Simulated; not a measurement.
# Cs8O16H4, PBEsol: a self-consistent calculation at fixed positions

Program: an electronic-structure code (development build), plane waves with its own PAW datasets. The cell is a crystal's, with a point defect. It was generated, and needn't be a real material.

## Input

Lengths are in Å, energies in eV and positions fractional. Keys for the starting density, mixing and convergence are left out.

```yaml
crystal:
  lattice:
    - [6.775413, 0.014271, -8.921471]
    - [-3.373636, 5.868258, 0.001323]
    - [6.695, -0.028204, 8.859288]
  atoms:
    - { symbol: Cs, position: [0.998325, 0.972778, 0.998653] }
    - { symbol: Cs, position: [0.505204, 0.005143, 0.497725] }
    - { symbol: Cs, position: [0.25694, 0.014933, 0.755161] }
    - { symbol: Cs, position: [0.747369, 0.988172, 0.243368] }
    - { symbol: Cs, position: [0.243638, 0.324997, 0.422015] }
    - { symbol: O, position: [0.765209, 0.338646, 0.917844] }
    - { symbol: Cs, position: [0.250745, 0.677982, 0.085823] }
    - { symbol: Cs, position: [0.763543, 0.668357, 0.58694] }
    - { symbol: H, position: [0.491941, 0.352485, 0.193169] }
    - { symbol: H, position: [0.984121, 0.348487, 0.683782] }
    - { symbol: H, position: [0.010114, 0.654606, 0.330229] }
    - { symbol: H, position: [0.51158, 0.687059, 0.83473] }
    - { symbol: O, position: [0.105606, 0.351857, 0.578238] }
    - { symbol: Cs, position: [0.590151, 0.340099, 0.075101] }
    - { symbol: O, position: [0.400792, 0.663683, 0.934116] }
    - { symbol: O, position: [0.911921, 0.689874, 0.426472] }
    - { symbol: O, position: [0.462226, 0.792402, 0.706125] }
    - { symbol: O, position: [0.975457, 0.810361, 0.197874] }
    - { symbol: O, position: [0.488953, 0.404776, 0.723228] }
    - { symbol: O, position: [0.976356, 0.36874, 0.197426] }
    - { symbol: O, position: [0.198468, 0.809861, 0.427795] }
    - { symbol: O, position: [0.709083, 0.815649, 0.929228] }
    - { symbol: O, position: [0.026043, 0.184535, 0.788758] }
    - { symbol: O, position: [0.507187, 0.170388, 0.273228] }
    - { symbol: O, position: [0.308283, 0.19254, 0.058334] }
    - { symbol: O, position: [0.793805, 0.173799, 0.567372] }
    - { symbol: O, position: [0.034485, 0.63756, 0.788374] }
    - { symbol: O, position: [0.517336, 0.62073, 0.278157] }
kpoints:
  mp_grid: { grid: [2, 3, 2], shift: [0.5, 0.0, 0.5] }
magnetization:
  spin_polarized: false
scf:
  occupations: { method: methfessel_paxton, width: 0.1247 }
  lower_state_search: "off"
hamiltonian:
  pseudopotentials: { kind: paw }
  xc: pbesol
basis:
  ecutwfc: 420
```

## Result

- Free energy: -53661.5137 eV per cell, -1916.4826 eV per atom (its zero depends on the PAW datasets)
- Energy extrapolated to zero smearing: -53661.4611 eV per cell
- Valence electrons: 172
- k-points at the start of the run: 6
- Spin: not polarised

Electrons near each atom are the smooth valence density's integral over a sphere (radii in Å: Cs 1.40, O 0.95, H 0.66). The spheres may overlap, only waves up to 11 Å⁻¹ are summed, and the values aren't ionic charges.

| Atom | Electrons |
|---|---|
| Cs 1 | 6.66 |
| Cs 2 | 6.67 |
| Cs 3 | 6.66 |
| Cs 4 | 6.67 |
| Cs 5 | 6.68 |
| O 6 | 5.11 |
| Cs 7 | 6.68 |
| Cs 8 | 6.68 |
| H 9 | 0.46 |
| H 10 | 0.33 |
| H 11 | 0.34 |
| H 12 | 0.34 |
| O 13 | 5.18 |
| Cs 14 | 6.72 |
| O 15 | 5.21 |
| O 16 | 5.21 |
| O 17 | 5.19 |
| O 18 | 5.18 |
| O 19 | 5.17 |
| O 20 | 5.18 |
| O 21 | 5.21 |
| O 22 | 5.17 |
| O 23 | 5.18 |
| O 24 | 5.26 |
| O 25 | 5.24 |
| O 26 | 5.21 |
| O 27 | 5.21 |
| O 28 | 5.28 |

Long-wave Fourier components of the smooth valence density, as its integral over the cell times exp(-iG·r), in electrons:

| h k l | d, Å | Re | Im |
|---|---|---|---|
| 1 0 0 | 9.803 | -0.98 | -2.48 |
| 0 0 1 | 9.711 | 3.02 | -1.46 |
| 1 0 -1 | 8.890 | -5.11 | -2.31 |
| 1 -1 0 | 6.327 | 2.39 | -1.37 |
| 0 1 -1 | 6.325 | -0.34 | 1.66 |
| 0 1 0 | 5.865 | 1.53 | 3.44 |
| 1 -1 1 | 5.846 | 2.06 | -1.04 |
| 1 0 1 | 5.835 | 1.77 | 1.70 |
| 2 0 -1 | 5.306 | 2.27 | 4.48 |
| 1 0 -2 | 5.262 | -0.31 | -0.78 |
| 1 1 -1 | 4.906 | -0.71 | -1.66 |
| 2 0 0 | 4.902 | 12.0 | 2.64 |
| 2 -1 0 | 4.897 | -1.12 | 0.61 |
| 1 -1 -1 | 4.885 | 13.9 | -2.68 |

This state isn't known to be the ground state.
